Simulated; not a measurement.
# Pr2Zn2, PBE +U with spin-orbit coupling: a self-consistent calculation at fixed positions

Program: an electronic-structure code (development build), plane waves with its own PAW datasets. The cell matches entry 1537619 of the Crystallography Open Database, at 0.999 times its volume per atom.

## Input

Lengths are in Å, energies in eV and positions fractional. Keys for the starting density, mixing and convergence are left out.

```yaml
crystal:
  lattice:
    - [3.690515, 3.690515, 0.0]
    - [3.690515, -3.690515, 0.0]
    - [0.0, 0.0, 3.690515]
  atoms:
    - { symbol: Pr, position: [0.0, 0.0, 0.0], spin: 2, spin_axis: [0.0, 0.0, 1.0] }
    - { symbol: Pr, position: [0.5, 0.5, 0.0], spin: -2, spin_axis: [0.0, 0.0, 1.0] }
    - { symbol: Zn, position: [0.0, 0.5, 0.5] }
    - { symbol: Zn, position: [0.5, 0.0, 0.5] }
kpoints:
  mp_grid: { grid: [4, 4, 5], shift: [0.5, 0.5, 0.0] }
magnetization:
  noncollinear: true
  spin_orbit: true
scf:
  occupations: { method: fermi_dirac }
hamiltonian:
  pseudopotentials: { kind: paw_fr }
  xc: pbe
  hubbard:
    projectors: all-electron-ortho-atomic
    sites: [{ species: Pr, l: f, u_eff: 6.75 }]
basis:
  ecutwfc: 420
```

## Result

- Free energy: -20520.0502 eV per cell, -5130.0126 eV per atom (its zero depends on the PAW datasets)
- Energy extrapolated to zero smearing: -20519.9891 eV per cell
- Valence electrons: 50
- k-points at the start of the run: 80 (the crystal's symmetry wasn't imposed)
- Spin: spinor wavefunctions
- Total spin moment of the cell: about (1.7, -1.7, -3.5) μB

Electrons near each atom are the smooth valence density's integral over a sphere (radii in Å: Pr 1.40, Zn 1.40). The spheres may overlap, only waves up to 11 Å⁻¹ are summed, and the values aren't ionic charges. The spin moments are the program's own, under a smooth weight round each atom that overlaps its neighbours', so an atom can show some of a neighbour's spin and they needn't add up to the total.

| Atom | Electrons | Spin moment (x, y, z), μB |
|---|---|---|
| Pr 1 | 10.36 | 0.60, -0.76, -1.42 |
| Pr 2 | 10.36 | 0.75, -0.61, -1.42 |
| Zn 3 | 11.20 | 0.01, -0.01, -0.02 |
| Zn 4 | 11.20 | 0.01, -0.01, -0.02 |

Eigenvalues of the Hubbard occupation matrices (spin and orbital together):

- Pr 1 4f: 0.00 0.00 0.00 0.00 0.00 0.00 0.01 0.01 0.01 0.01 0.01 0.01 0.99 0.99
- Pr 2 4f: 0.00 0.00 0.00 0.00 0.00 0.00 0.01 0.01 0.01 0.01 0.01 0.01 0.99 0.99

Long-wave Fourier components of the smooth valence density, as its integral over the cell times exp(-iG·r), in electrons:

| h k l | d, Å | Re | Im |
|---|---|---|---|
| 1 -1 0 | 3.691 | -4.45 | 0.00 |
| 0 0 1 | 3.691 | -4.45 | 0.00 |
| 1 1 0 | 3.691 | -4.45 | 0.00 |
| 0 2 0 | 2.610 | 24.3 | 0.00 |
| 1 -1 1 | 2.610 | 24.3 | 0.00 |
| 1 -1 -1 | 2.610 | 24.3 | 0.00 |
| 2 0 0 | 2.610 | 24.3 | 0.00 |
| 1 1 1 | 2.610 | 24.3 | 0.00 |
| 1 1 -1 | 2.610 | 24.3 | 0.00 |
| 0 2 1 | 2.131 | -7.36 | 0.00 |
| 0 2 -1 | 2.131 | -7.47 | 0.00 |
| 2 0 1 | 2.131 | -7.46 | 0.00 |
| 2 0 -1 | 2.131 | -7.46 | 0.00 |
| 2 -2 0 | 1.845 | 15.6 | 0.00 |

This state isn't known to be the ground state. An open f shell has many self-consistent states, and a run often ends in a higher one.
